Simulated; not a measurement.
# HgLaPd5ZnSe, r2SCAN: a self-consistent calculation at fixed positions

Program: an electronic-structure code (development build), plane waves with its own PAW datasets. The cell is a stack of two films. It was generated, and needn't be a real material.

## Input

Lengths are in Å, energies in eV and positions fractional. Keys for the starting density, mixing and convergence are left out.

```yaml
crystal:
  lattice:
    - [3.779692, -0.009962, -0.083518]
    - [-0.009962, 4.041575, 0.033049]
    - [-0.232709, 0.092086, 10.563195]
  atoms:
    - { symbol: Hg, position: [0.788112, 0.856825, 0.275051] }
    - { symbol: La, position: [0.275794, 0.358566, 0.084755] }
    - { symbol: Pd, position: [0.335662, 0.991054, 0.432522], spin: 1.0 }
    - { symbol: Pd, position: [0.847239, 0.506928, 0.426063], spin: 1.0 }
    - { symbol: Pd, position: [0.332729, 0.020474, 0.773465], spin: 1.0 }
    - { symbol: Pd, position: [0.841209, 0.542569, 0.780779], spin: 1.0 }
    - { symbol: Pd, position: [0.842165, 0.032244, 0.608958], spin: 1.0 }
    - { symbol: Zn, position: [0.343644, 0.494182, 0.603723] }
    - { symbol: Se, position: [0.850129, 0.029845, 0.922937] }
kpoints:
  mp_grid: { grid: [5, 5, 2], shift: [0.0, 0.5, 0.5] }
magnetization:
  spin_polarized: true
scf:
  occupations: { method: fermi_dirac }
hamiltonian:
  pseudopotentials: { kind: paw }
  xc: r2scan
basis:
  ecutwfc: 500
```

## Result

- Free energy: -63826.5731 eV per cell, -7091.8415 eV per atom (its zero depends on the PAW datasets)
- Energy extrapolated to zero smearing: -63826.4991 eV per cell
- Valence electrons: 149
- k-points at the start of the run: 25
- Spin: collinear, with every site's spin moment under 0.01 μB

Electrons near each atom are the smooth valence density's integral over a sphere (radii in Å: Hg 1.40, La 1.40, Pd 1.40, Zn 1.40, Se 1.40). The spheres may overlap, only waves up to 11 Å⁻¹ are summed, and the values aren't ionic charges.

| Atom | Electrons |
|---|---|
| Hg 1 | 19.22 |
| La 2 | 8.23 |
| Pd 3 | 17.52 |
| Pd 4 | 17.89 |
| Pd 5 | 17.64 |
| Pd 6 | 17.52 |
| Pd 7 | 17.56 |
| Zn 8 | 11.47 |
| Se 9 | 15.45 |

Long-wave Fourier components of the smooth valence density, as its integral over the cell times exp(-iG·r), in electrons:

| h k l | d, Å | Re | Im |
|---|---|---|---|
| 0 0 1 | 10.554 | -28.9 | 20.4 |
| 0 0 2 | 5.277 | -8.38 | 19.2 |
| 0 1 0 | 4.041 | 22.7 | 5.01 |
| 0 1 1 | 3.795 | 13.8 | -4.02 |
| 1 0 0 | 3.777 | 13.5 | 21.4 |
| 0 1 -1 | 3.753 | -8.11 | -7.89 |
| 1 0 -1 | 3.607 | -1.51 | -1.01 |
| 0 0 3 | 3.518 | -1.64 | -8.64 |
| 1 0 1 | 3.507 | 8.28 | 2.59 |
| 0 1 2 | 3.235 | -11.5 | -5.03 |
| 0 1 -2 | 3.183 | 6.29 | -23.0 |
| 1 0 -2 | 3.137 | 13.2 | -15.7 |
| 1 0 2 | 3.009 | -12.0 | -2.12 |
| 1 -1 0 | 2.766 | 7.25 | -6.16 |

This state isn't known to be the ground state.
